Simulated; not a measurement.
# NS2Cl5Sb, a composed functional: a self-consistent calculation at fixed positions

Program: an electronic-structure code (development build), plane waves with its own PAW datasets. The cell is a crystal's, with a point defect. It was generated, and needn't be a real material.

## Input

Lengths are in Å, energies in eV and positions fractional. Keys for the starting density, mixing and convergence are left out.

```yaml
crystal:
  lattice:
    - [0.067831, 0.035389, 6.953249]
    - [4.743103, -3.990146, 3.501271]
    - [4.677109, 3.992288, -3.412054]
  atoms:
    - { symbol: "N", position: [0.008489, 0.491745, 0.511477] }
    - { symbol: S, position: [0.188259, 0.3187, 0.69531] }
    - { symbol: S, position: [0.823009, 0.685499, 0.323864] }
    - { symbol: Cl, position: [0.293641, 0.70909, 0.293413] }
    - { symbol: Sb, position: [0.001236, 0.998407, 0.005089] }
    - { symbol: Cl, position: [0.244521, 0.175925, 0.176089] }
    - { symbol: Cl, position: [0.235204, 0.817098, 0.818317] }
    - { symbol: Cl, position: [0.763959, 0.169908, 0.176007] }
    - { symbol: Cl, position: [0.764278, 0.817349, 0.82667] }
kpoints:
  mp_grid: { grid: [4, 3, 3], shift: [0.5, 0.0, 0.0] }
magnetization:
  spin_polarized: false
scf:
  occupations: { method: fermi_dirac, width: 0.073 }
  lower_state_search: "off"
hamiltonian:
  pseudopotentials: { kind: paw }
  xc: { exchange: { rpbe: 0.43, slater: 0.57 }, correlation: lyp }
basis:
  ecutwfc: 420
```

## Result

- Free energy: -13755.6391 eV per cell, -1528.4043 eV per atom (its zero depends on the PAW datasets)
- Energy extrapolated to zero smearing: -13755.6053 eV per cell
- Valence electrons: 67
- k-points at the start of the run: 18
- Spin: not polarised

Electrons near each atom are the smooth valence density's integral over a sphere (radii in Å: N 1.02, S 1.32, Cl 1.28, Sb 1.40). The spheres may overlap, only waves up to 11 Å⁻¹ are summed, and the values aren't ionic charges.

| Atom | Electrons |
|---|---|
| N 1 | 5.47 |
| S 2 | 6.04 |
| S 3 | 5.70 |
| Cl 4 | 6.22 |
| Sb 5 | 13.33 |
| Cl 6 | 6.18 |
| Cl 7 | 6.19 |
| Cl 8 | 6.23 |
| Cl 9 | 6.18 |

Long-wave Fourier components of the smooth valence density, as its integral over the cell times exp(-iG·r), in electrons:

| h k l | d, Å | Re | Im |
|---|---|---|---|
| 0 0 1 | 6.106 | 13.5 | -5.59 |
| 0 1 0 | 6.104 | 13.3 | 6.14 |
| 1 1 0 | 5.646 | 5.28 | 0.89 |
| 1 0 -1 | 5.543 | 5.32 | -0.07 |
| 1 0 0 | 5.279 | 20.2 | -5.93 |
| 1 1 -1 | 5.226 | 19.5 | 6.19 |
| 0 1 1 | 4.709 | 15.9 | -1.43 |
| 0 1 -1 | 4.009 | 24.4 | -1.34 |
| 1 1 1 | 3.540 | 13.8 | -4.43 |
| 1 2 0 | 3.524 | 14.2 | 4.68 |
| 1 -1 -1 | 3.489 | 14.1 | -3.77 |
| 2 1 -1 | 3.476 | 6.86 | 0.09 |
| 1 0 -2 | 3.474 | 13.9 | 5.27 |
| 1 0 1 | 3.281 | 6.87 | 2.15 |

This state isn't known to be the ground state.
